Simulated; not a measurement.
# CeO6C3H3Pd, PBE: a self-consistent calculation at fixed positions

Program: an electronic-structure code (development build), plane waves with its own PAW datasets. The cell is a crystal's, with a point defect. It was generated, and needn't be a real material.

## Input

Lengths are in Å, energies in eV and positions fractional. Keys for the starting density, mixing and convergence are left out.

```yaml
crystal:
  lattice:
    - [5.438098, 3.197831, 1.543485]
    - [-5.404195, 3.24283, 1.310099]
    - [0.055922, -6.411092, 1.360283]
  atoms:
    - { symbol: Ce, position: [0.162466, 0.15844, 0.163145] }
    - { symbol: O, position: [0.71649, 0.462339, 0.72918] }
    - { symbol: O, position: [0.767502, 0.749849, 0.496408] }
    - { symbol: O, position: [0.493143, 0.742344, 0.741612] }
    - { symbol: O, position: [0.018538, 0.429328, 0.027491] }
    - { symbol: O, position: [0.0306, 0.031548, 0.450306] }
    - { symbol: O, position: [0.438821, 0.021287, 0.039664] }
    - { symbol: C, position: [0.777578, 0.329333, 0.782991] }
    - { symbol: C, position: [0.768372, 0.761138, 0.305636] }
    - { symbol: C, position: [0.318537, 0.769815, 0.768847] }
    - { symbol: H, position: [0.551872, 0.036205, 0.553402] }
    - { symbol: H, position: [0.564118, 0.568516, 0.05298] }
    - { symbol: H, position: [0.028336, 0.547095, 0.552365] }
    - { symbol: Pd, position: [0.457319, 0.838634, 0.205307] }
kpoints:
  mp_grid: { grid: [5, 5, 5], shift: [0.5, 0.5, 0.0] }
magnetization:
  spin_polarized: false
scf:
  occupations: { method: fermi_dirac }
  lower_state_search: "off"
hamiltonian:
  pseudopotentials: { kind: paw }
  xc: pbe
basis:
  ecutwfc: 420
```

## Result

- Free energy: -17751.8813 eV per cell, -1267.9915 eV per atom (its zero depends on the PAW datasets)
- Energy extrapolated to zero smearing: -17751.7078 eV per cell
- Valence electrons: 81
- k-points at the start of the run: 63
- Spin: not polarised

Electrons near each atom are the smooth valence density's integral over a sphere (radii in Å: Ce 1.40, O 0.95, C 1.06, H 0.66, Pd 1.40). The spheres may overlap, only waves up to 11 Å⁻¹ are summed, and the values aren't ionic charges.

| Atom | Electrons |
|---|---|
| Ce 1 | 9.14 |
| O 2 | 6.06 |
| O 3 | 5.93 |
| O 4 | 5.94 |
| O 5 | 6.01 |
| O 6 | 5.98 |
| O 7 | 6.08 |
| C 8 | 5.93 |
| C 9 | 5.78 |
| C 10 | 5.56 |
| H 11 | 0.95 |
| H 12 | 1.04 |
| H 13 | 0.83 |
| Pd 14 | 17.78 |

Long-wave Fourier components of the smooth valence density, as its integral over the cell times exp(-iG·r), in electrons:

| h k l | d, Å | Re | Im |
|---|---|---|---|
| 0 1 -1 | 5.544 | -4.78 | 12.0 |
| 1 0 -1 | 5.503 | 5.53 | -15.1 |
| 1 -1 0 | 5.417 | -5.21 | 9.82 |
| 1 0 0 | 3.908 | -11.2 | 0.40 |
| 0 0 1 | 3.838 | 5.23 | -9.35 |
| 0 1 0 | 3.805 | 9.50 | 14.6 |
| 1 1 -2 | 3.210 | 1.39 | 10.2 |
| 1 -1 1 | 3.197 | -8.38 | 0.57 |
| 1 1 -1 | 3.192 | -2.40 | -21.4 |
| 1 -2 1 | 3.159 | 3.38 | 4.58 |
| 2 -1 -1 | 3.136 | -1.59 | 6.16 |
| 1 -1 -1 | 3.071 | -23.0 | 5.56 |
| 2 0 -1 | 2.783 | 6.65 | 13.5 |
| 2 -1 0 | 2.773 | 21.6 | -1.14 |

This state isn't known to be the ground state.
